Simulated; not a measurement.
# C20, PBE: a self-consistent calculation at fixed positions

Program: an electronic-structure code (development build), plane waves with its own PAW datasets. The cell is a slab in vacuum. It was generated, and needn't be a real material.

## Input

Lengths are in Å, energies in eV and positions fractional. Keys for the starting density, mixing and convergence are left out.

```yaml
crystal:
  lattice:
    - [3.606179, 0.0, 0.0]
    - [-0.868135, -2.368595, 0.0]
    - [0.0, 0.0, 30.512812]
  atoms:
    - { symbol: C, position: [0.042948, 0.008892, 0.023936] }
    - { symbol: C, position: [0.029819, 0.521271, 0.094432] }
    - { symbol: C, position: [0.029768, 0.976585, 0.166464] }
    - { symbol: C, position: [0.035498, 0.502037, 0.243335] }
    - { symbol: C, position: [0.050466, 0.052096, 0.307612] }
    - { symbol: C, position: [0.061279, 0.598742, 0.382037] }
    - { symbol: C, position: [0.081776, 0.080912, 0.45517] }
    - { symbol: C, position: [0.073876, 0.529389, 0.527848] }
    - { symbol: C, position: [0.094631, 0.101992, 0.597437] }
    - { symbol: C, position: [0.115734, 0.627886, 0.664399] }
    - { symbol: C, position: [0.007835, 0.462942, 0.053932] }
    - { symbol: C, position: [0.007231, 0.992364, 0.122446] }
    - { symbol: C, position: [0.999281, 0.449307, 0.191395] }
    - { symbol: C, position: [0.023442, 0.042645, 0.263019] }
    - { symbol: C, position: [0.021486, 0.478421, 0.33556] }
    - { symbol: C, position: [0.049143, 0.992036, 0.405533] }
    - { symbol: C, position: [0.01535, 0.551355, 0.475746] }
    - { symbol: C, position: [0.067087, 0.088359, 0.551717] }
    - { symbol: C, position: [0.065006, 0.52659, 0.620814] }
    - { symbol: C, position: [0.05081, 0.131269, 0.693237] }
kpoints:
  mp_grid: { grid: [5, 7, 1], shift: [0.0, 0.5, 0.0] }
magnetization:
  spin_polarized: false
scf:
  occupations: { method: fermi_dirac }
  lower_state_search: "off"
hamiltonian:
  pseudopotentials: { kind: paw }
  xc: pbe
basis:
  ecutwfc: 420
```

## Result

- Free energy: -5002.7034 eV per cell, -250.1352 eV per atom (its zero depends on the PAW datasets)
- Energy extrapolated to zero smearing: -5002.5948 eV per cell
- Valence electrons: 80
- k-points at the start of the run: 18
- Spin: not polarised

Electrons near each atom are the smooth valence density's integral over a sphere (radii in Å: C 1.06). The spheres may overlap, only waves up to 11 Å⁻¹ are summed, and the values aren't ionic charges.

| Atom | Electrons |
|---|---|
| C 1 | 3.72 |
| C 2 | 4.82 |
| C 3 | 4.74 |
| C 4 | 4.66 |
| C 5 | 4.63 |
| C 6 | 4.79 |
| C 7 | 4.59 |
| C 8 | 4.46 |
| C 9 | 4.79 |
| C 10 | 4.54 |
| C 11 | 4.76 |
| C 12 | 4.61 |
| C 13 | 4.36 |
| C 14 | 5.01 |
| C 15 | 4.46 |
| C 16 | 4.68 |
| C 17 | 4.49 |
| C 18 | 4.77 |
| C 19 | 4.85 |
| C 20 | 3.76 |

Long-wave Fourier components of the smooth valence density, as its integral over the cell times exp(-iG·r), in electrons:

| h k l | d, Å | Re | Im |
|---|---|---|---|
| 0 0 1 | 30.513 | -17.5 | -21.6 |
| 0 0 2 | 15.256 | 3.32 | -17.2 |
| 0 0 3 | 10.171 | 4.81 | -1.95 |
| 0 0 4 | 7.628 | -4.20 | -2.17 |
| 0 0 5 | 6.103 | -1.86 | -6.79 |
| 0 0 6 | 5.085 | 1.34 | -2.37 |
| 0 0 7 | 4.359 | 0.73 | 0.18 |
| 0 0 8 | 3.814 | -2.19 | -2.90 |
| 0 0 9 | 3.390 | -0.51 | -3.92 |
| 1 0 0 | 3.386 | 48.4 | -14.4 |
| 1 0 1 | 3.365 | -9.54 | -7.58 |
| 1 0 -1 | 3.365 | -9.33 | 21.4 |
| 1 0 2 | 3.305 | -1.60 | -11.9 |
| 1 0 -2 | 3.305 | 5.03 | 8.38 |

This state isn't known to be the ground state.
